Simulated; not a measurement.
# CsCrP2S7, PBE: a self-consistent calculation at fixed positions

Program: an electronic-structure code (development build), plane waves with its own PAW datasets. The cell is strained, with displaced atoms. It was generated, and needn't be a real material.

## Input

Lengths are in Å, energies in eV and positions fractional. Keys for the starting density, mixing and convergence are left out.

```yaml
crystal:
  lattice:
    - [4.383915, 4.616564, 0.197769]
    - [4.547596, -4.763795, 0.048454]
    - [0.73335, -0.119918, -6.650718]
  atoms:
    - { symbol: Cs, position: [0.896839, 0.096812, 0.986182] }
    - { symbol: Cr, position: [0.483393, 0.481562, 0.542318] }
    - { symbol: P, position: [0.959429, 0.637868, 0.575719] }
    - { symbol: P, position: [0.336714, 0.031733, 0.426379] }
    - { symbol: S, position: [0.672519, 0.654436, 0.721755] }
    - { symbol: S, position: [0.368503, 0.343578, 0.230803] }
    - { symbol: S, position: [0.842611, 0.525482, 0.300594] }
    - { symbol: S, position: [0.450642, 0.182775, 0.657083] }
    - { symbol: S, position: [0.173698, 0.55448, 0.725643] }
    - { symbol: S, position: [0.451727, 0.78365, 0.281631] }
    - { symbol: S, position: [0.988769, 0.98926, 0.535638] }
kpoints:
  mp_grid: { grid: [3, 3, 3], shift: [0.5, 0.0, 0.0] }
magnetization:
  spin_polarized: false
scf:
  occupations: { method: fermi_dirac }
  lower_state_search: "off"
hamiltonian:
  pseudopotentials: { kind: paw }
  xc: pbe
basis:
  ecutwfc: 420
```

## Result

- Free energy: -16876.5560 eV per cell, -1534.2324 eV per atom (its zero depends on the PAW datasets)
- Energy extrapolated to zero smearing: -16876.4217 eV per cell
- Valence electrons: 75
- k-points at the start of the run: 14
- Spin: not polarised

Electrons near each atom are the smooth valence density's integral over a sphere (radii in Å: Cs 1.40, Cr 1.40, P 1.39, S 1.32). The spheres may overlap, only waves up to 11 Å⁻¹ are summed, and the values aren't ionic charges.

| Atom | Electrons |
|---|---|
| Cs 1 | 6.69 |
| Cr 2 | 13.95 |
| P 3 | 5.62 |
| P 4 | 4.94 |
| S 5 | 5.62 |
| S 6 | 5.19 |
| S 7 | 5.22 |
| S 8 | 5.66 |
| S 9 | 5.77 |
| S 10 | 5.30 |
| S 11 | 5.28 |

Long-wave Fourier components of the smooth valence density, as its integral over the cell times exp(-iG·r), in electrons:

| h k l | d, Å | Re | Im |
|---|---|---|---|
| 0 0 1 | 6.666 | -23.8 | 4.37 |
| 0 1 0 | 6.556 | -12.9 | -0.08 |
| 1 0 0 | 6.358 | -10.5 | -1.69 |
| 0 1 1 | 4.881 | 10.3 | -7.40 |
| 1 -1 0 | 4.686 | 16.1 | -3.32 |
| 1 0 1 | 4.685 | 10.6 | 6.80 |
| 1 0 -1 | 4.521 | 13.3 | 3.51 |
| 0 1 -1 | 4.491 | 12.5 | -0.29 |
| 1 1 0 | 4.451 | 7.23 | 3.21 |
| 1 -1 -1 | 3.895 | -9.69 | 6.67 |
| 1 1 1 | 3.849 | -10.9 | 0.81 |
| 1 -1 1 | 3.776 | -9.41 | 14.0 |
| 1 1 -1 | 3.570 | 2.90 | -4.10 |
| 0 0 2 | 3.333 | 1.92 | -8.27 |

This state isn't known to be the ground state.
